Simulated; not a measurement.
# LaBiGa3, PBE: a self-consistent calculation at fixed positions

Program: an electronic-structure code (development build), plane waves with its own PAW datasets. The cell is a known structure type with other elements put in, then strained and with its atoms displaced. It was generated, and needn't be a real material.

## Input

Lengths are in Å, energies in eV and positions fractional. Keys for the starting density, mixing and convergence are left out.

```yaml
crystal:
  lattice:
    - [0.006359, 4.469221, 0.016584]
    - [4.526675, 0.006359, 0.062179]
    - [2.190688, 2.217565, -5.505138]
  atoms:
    - { symbol: La, position: [0.118498, 0.158989, 0.720946] }
    - { symbol: Bi, position: [0.482683, 0.466017, 0.012171] }
    - { symbol: Ga, position: [0.88504, 0.363091, 0.225892] }
    - { symbol: Ga, position: [0.360198, 0.888015, 0.236785] }
    - { symbol: Ga, position: [0.733193, 0.754538, 0.50924] }
kpoints:
  mp_grid: { grid: [4, 4, 3], shift: [0.0, 0.5, 0.0] }
magnetization:
  spin_polarized: false
scf:
  occupations: { method: fermi_dirac, width: 0.0858 }
  lower_state_search: "off"
hamiltonian:
  pseudopotentials: { kind: paw }
  xc: pbe
basis:
  ecutwfc: 420
```

## Result

- Free energy: -29995.4681 eV per cell, -5999.0936 eV per atom (its zero depends on the PAW datasets)
- Energy extrapolated to zero smearing: -29995.4383 eV per cell
- Valence electrons: 65
- k-points at the start of the run: 24
- Spin: not polarised

Electrons near each atom are the smooth valence density's integral over a sphere (radii in Å: La 1.40, Bi 1.40, Ga 1.40). The spheres may overlap, only waves up to 11 Å⁻¹ are summed, and the values aren't ionic charges.

| Atom | Electrons |
|---|---|
| La 1 | 8.16 |
| Bi 2 | 13.25 |
| Ga 3 | 12.22 |
| Ga 4 | 12.22 |
| Ga 5 | 12.05 |

Long-wave Fourier components of the smooth valence density, as its integral over the cell times exp(-iG·r), in electrons:

| h k l | d, Å | Re | Im |
|---|---|---|---|
| 0 0 1 | 5.543 | 1.83 | -15.3 |
| 0 1 0 | 4.231 | -5.43 | 1.95 |
| 1 0 0 | 4.155 | -5.79 | 4.06 |
| 0 1 1 | 4.150 | -8.20 | -9.63 |
| 1 0 1 | 4.135 | -7.21 | -6.43 |
| 1 1 1 | 3.184 | 3.27 | -0.16 |
| 1 -1 0 | 3.176 | 3.27 | 1.15 |
| 0 1 -1 | 2.901 | -9.86 | -12.0 |
| 1 0 -1 | 2.858 | -7.29 | -11.0 |
| 1 0 2 | 2.838 | -10.8 | 10.5 |
| 0 1 2 | 2.825 | -11.1 | 11.7 |
| 1 1 0 | 2.791 | -2.18 | -19.2 |
| 1 -1 1 | 2.772 | -5.32 | 18.2 |
| 0 0 2 | 2.771 | -4.17 | -7.42 |

This state isn't known to be the ground state.
